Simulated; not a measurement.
# NiInF6, PBE +U: a self-consistent calculation at fixed positions

Program: an electronic-structure code (development build), plane waves with its own PAW datasets. The cell is a known structure type with other elements put in, then strained and with its atoms displaced. It was generated, and needn't be a real material.

## Input

Lengths are in Å, energies in eV and positions fractional. Keys for the starting density, mixing and convergence are left out.

```yaml
crystal:
  lattice:
    - [2.541711, 4.400989, 0.002594]
    - [-2.542657, 4.401535, 0.004781]
    - [-2.544289, 1.471149, 4.527317]
  atoms:
    - { symbol: Ni, position: [0.482256, 0.027665, 0.49078] }
    - { symbol: In, position: [0.977216, 0.01681, 0.977754] }
    - { symbol: F, position: [0.40771, 0.578986, 0.230941] }
    - { symbol: F, position: [0.006584, 0.203973, 0.22871] }
    - { symbol: F, position: [0.781984, 0.775392, 0.245013] }
    - { symbol: F, position: [0.570918, 0.467511, 0.735009] }
    - { symbol: F, position: [0.98764, 0.817761, 0.748912] }
    - { symbol: F, position: [0.193507, 0.241948, 0.74577] }
kpoints:
  mp_grid: { grid: [4, 5, 4], shift: [0.5, 0.0, 0.0] }
magnetization:
  spin_polarized: true
scf:
  occupations: { method: gaussian, width: 0.0233 }
hamiltonian:
  pseudopotentials: { kind: paw }
  xc: pbe
  hubbard:
    projectors: all-electron-ortho-atomic
    sites:
      - { species: Ni, l: d, u_eff: 6.96 }
      - { species: F, l: p, u_eff: 0.0 }
    v: [{ species: [Ni, F], l: [d, p], v: 0.86, r_cut: 2.697 }]
basis:
  ecutwfc: 420
```

## Result

- Free energy: -16282.0165 eV per cell, -2035.2521 eV per atom (its zero depends on the PAW datasets)
- Energy extrapolated to zero smearing: -16282.0156 eV per cell
- Valence electrons: 73
- k-points at the start of the run: 40
- Spin: collinear
- Total spin moment of the cell: about 3.0 μB

Electrons near each atom are the smooth valence density's integral over a sphere (radii in Å: Ni 1.38, In 1.40, F 0.96). The spheres may overlap, only waves up to 11 Å⁻¹ are summed, and the values aren't ionic charges. The spin moments are the program's own, from other spheres that don't overlap.

| Atom | Electrons | Spin moment, μB |
|---|---|---|
| Ni 1 | 16.50 | 1.81 |
| In 2 | 12.33 | 0.06 |
| F 3 | 6.66 | 0.18 |
| F 4 | 6.63 | 0.20 |
| F 5 | 6.64 | 0.19 |
| F 6 | 6.70 | 0.14 |
| F 7 | 6.68 | 0.15 |
| F 8 | 6.66 | 0.17 |

Long-wave Fourier components of the smooth valence density, as its integral over the cell times exp(-iG·r), in electrons:

| h k l | d, Å | Re | Im |
|---|---|---|---|
| 0 0 1 | 4.525 | -4.68 | 0.55 |
| 0 1 1 | 4.190 | -0.44 | 1.54 |
| 1 0 0 | 4.188 | -0.66 | -0.59 |
| 1 1 0 | 4.185 | -1.29 | -0.13 |
| 1 1 1 | 3.696 | 18.2 | 1.53 |
| 1 0 -1 | 3.693 | 18.7 | -0.06 |
| 0 1 0 | 3.691 | 17.0 | -2.11 |
| 0 1 2 | 2.690 | 23.2 | 0.76 |
| 1 0 1 | 2.688 | 23.7 | 4.20 |
| 1 1 -1 | 2.685 | 23.8 | -3.11 |
| 1 -1 -1 | 2.542 | 3.98 | 2.69 |
| 1 2 1 | 2.542 | 5.04 | -1.59 |
| 2 1 0 | 2.541 | 7.25 | 1.21 |
| 1 1 2 | 2.312 | -10.3 | 0.34 |

This state isn't known to be the ground state.
